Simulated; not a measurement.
# Ti4Zr6Si6, a composed functional: a self-consistent calculation at fixed positions

Program: an electronic-structure code (development build), plane waves with its own PAW datasets. The cell is a known structure type with other elements put in, at an estimated volume. It was generated, and needn't be a real material.

## Input

Lengths are in Å, energies in eV and positions fractional. Keys for the starting density, mixing and convergence are left out.

```yaml
crystal:
  lattice:
    - [7.934217, 0.0, 0.0]
    - [-3.967109, 6.871238, 0.0]
    - [0.0, 0.0, 5.518241]
  atoms:
    - { symbol: Ti, position: [0.3333, 0.6667, 0.0] }
    - { symbol: Ti, position: [0.6666, 0.3333, 0.5] }
    - { symbol: Ti, position: [0.6667, 0.3333, 0.0] }
    - { symbol: Ti, position: [0.3334, 0.6667, 0.5] }
    - { symbol: Zr, position: [0.239, 0.0, 0.25] }
    - { symbol: Zr, position: [0.239, 0.239, 0.75] }
    - { symbol: Zr, position: [0.0, 0.239, 0.25] }
    - { symbol: Zr, position: [0.761, 0.0, 0.75] }
    - { symbol: Zr, position: [0.761, 0.761, 0.25] }
    - { symbol: Zr, position: [0.0, 0.761, 0.75] }
    - { symbol: Si, position: [0.61, 0.0, 0.25] }
    - { symbol: Si, position: [0.61, 0.61, 0.75] }
    - { symbol: Si, position: [0.0, 0.61, 0.25] }
    - { symbol: Si, position: [0.39, 0.0, 0.75] }
    - { symbol: Si, position: [0.39, 0.39, 0.25] }
    - { symbol: Si, position: [0.0, 0.39, 0.75] }
kpoints:
  mp_grid: { grid: [3, 3, 3], shift: [0.0, 0.0, 0.0] }
magnetization:
  spin_polarized: false
scf:
  occupations: { method: fermi_dirac, width: 0.0923 }
  lower_state_search: "off"
hamiltonian:
  pseudopotentials: { kind: paw }
  xc: { exchange: rpbe, correlation: vwn5 }
basis:
  ecutwfc: 420
```

## Result

- Free energy: -39453.2097 eV per cell, -2465.8256 eV per atom (its zero depends on the PAW datasets)
- Energy extrapolated to zero smearing: -39452.9960 eV per cell
- Valence electrons: 144
- k-points at the start of the run: 10
- Spin: not polarised

Electrons near each atom are the smooth valence density's integral over a sphere (radii in Å: Ti 1.40, Zr 1.40, Si 1.40). The spheres may overlap, only waves up to 11 Å⁻¹ are summed, and the values aren't ionic charges.

| Atom | Electrons |
|---|---|
| Ti 1 | 10.86 |
| Ti 2 | 10.86 |
| Ti 3 | 10.86 |
| Ti 4 | 10.86 |
| Zr 5 | 10.03 |
| Zr 6 | 10.03 |
| Zr 7 | 10.03 |
| Zr 8 | 10.03 |
| Zr 9 | 10.03 |
| Zr 10 | 10.03 |
| Si 11 | 3.51 |
| Si 12 | 3.51 |
| Si 13 | 3.51 |
| Si 14 | 3.51 |
| Si 15 | 3.51 |
| Si 16 | 3.51 |

Long-wave Fourier components of the smooth valence density, as its integral over the cell times exp(-iG·r), in electrons:

| h k l | d, Å | Re | Im |
|---|---|---|---|
| 0 1 0 | 6.871 | -1.53 | 0.00 |
| 1 0 0 | 6.871 | -1.54 | 0.00 |
| 1 -1 0 | 6.871 | -1.54 | 0.00 |
| 1 1 0 | 3.967 | 16.6 | 0.00 |
| 1 -2 0 | 3.967 | 16.6 | 0.00 |
| 2 -1 0 | 3.967 | 16.6 | 0.00 |
| 0 2 0 | 3.436 | -25.6 | 0.00 |
| 2 0 0 | 3.436 | -25.6 | 0.00 |
| 2 -2 0 | 3.436 | -25.6 | 0.00 |
| 1 1 1 | 3.221 | -17.5 | 0.00 |
| 1 1 -1 | 3.221 | 17.5 | 0.00 |
| 1 -2 1 | 3.221 | -17.5 | 0.00 |
| 1 -2 -1 | 3.221 | 17.5 | 0.00 |
| 2 -1 1 | 3.221 | 17.5 | 0.00 |

This state isn't known to be the ground state.
